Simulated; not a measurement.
# CuCrS2, r2SCAN: a self-consistent calculation at fixed positions

Program: an electronic-structure code (development build), plane waves with its own PAW datasets. The cell matches entry 9012112 of the Crystallography Open Database, at 0.961 times its volume per atom.

## Input

Lengths are in Å, energies in eV and positions fractional. Keys for the starting density, mixing and convergence are left out.

```yaml
crystal:
  lattice:
    - [1.71326048, 0.98915041, 6.12263688]
    - [-1.71326048, 0.98915041, 6.12263688]
    - [0.0, -1.97830081, 6.12263688]
  atoms:
    - { symbol: Cu, position: [0.1475, 0.1475, 0.1475], spin: 1.0 }
    - { symbol: Cr, position: [0.0, 0.0, 0.0], spin: -3.0 }
    - { symbol: S, position: [0.2661, 0.2661, 0.2661] }
    - { symbol: S, position: [0.7417, 0.7417, 0.7417] }
kpoints:
  mp_grid: { grid: [6, 6, 6], shift: [0.0, 0.0, 0.0] }
magnetization:
  spin_polarized: true
scf:
  occupations: { method: fermi_dirac }
hamiltonian:
  pseudopotentials: { kind: paw }
  xc: r2scan
basis:
  ecutwfc: 500
```

## Result

- Free energy: -11828.5642 eV per cell, -2957.1411 eV per atom (its zero depends on the PAW datasets)
- Energy extrapolated to zero smearing: -11828.5631 eV per cell
- Valence electrons: 45
- k-points at the start of the run: 32
- Spin: collinear
- Total spin moment of the cell: about -3.0 μB

Electrons near each atom are the smooth valence density's integral over a sphere (radii in Å: Cu 1.40, Cr 1.40, S 1.32). The spheres may overlap, only waves up to 11 Å⁻¹ are summed, and the values aren't ionic charges. The spin moments are the program's own, from other spheres that don't overlap.

| Atom | Electrons | Spin moment, μB |
|---|---|---|
| Cu 1 | 18.71 | -0.01 |
| Cr 2 | 13.60 | -2.66 |
| S 3 | 5.63 | 0.05 |
| S 4 | 5.64 | 0.00 |

Long-wave Fourier components of the smooth valence density, as its integral over the cell times exp(-iG·r), in electrons:

| h k l | d, Å | Re | Im |
|---|---|---|---|
| 1 1 1 | 6.123 | -1.81 | -6.36 |
| 2 2 2 | 3.061 | 15.7 | 10.4 |
| 0 0 1 | 2.929 | 17.5 | -11.5 |
| 0 1 0 | 2.929 | 17.5 | -11.5 |
| 1 0 0 | 2.929 | 17.5 | -11.5 |
| 1 1 0 | 2.824 | 0.35 | -13.4 |
| 0 1 1 | 2.824 | 0.35 | -13.4 |
| 1 0 1 | 2.824 | 0.35 | -13.4 |
| 1 2 1 | 2.492 | 0.33 | 6.78 |
| 1 1 2 | 2.492 | 0.33 | 6.78 |
| 2 1 1 | 2.492 | 0.33 | 6.78 |
| 1 2 2 | 2.308 | 5.55 | 12.8 |
| 2 2 1 | 2.308 | 5.55 | 12.8 |
| 2 1 2 | 2.308 | 5.55 | 12.8 |

This state isn't known to be the ground state.
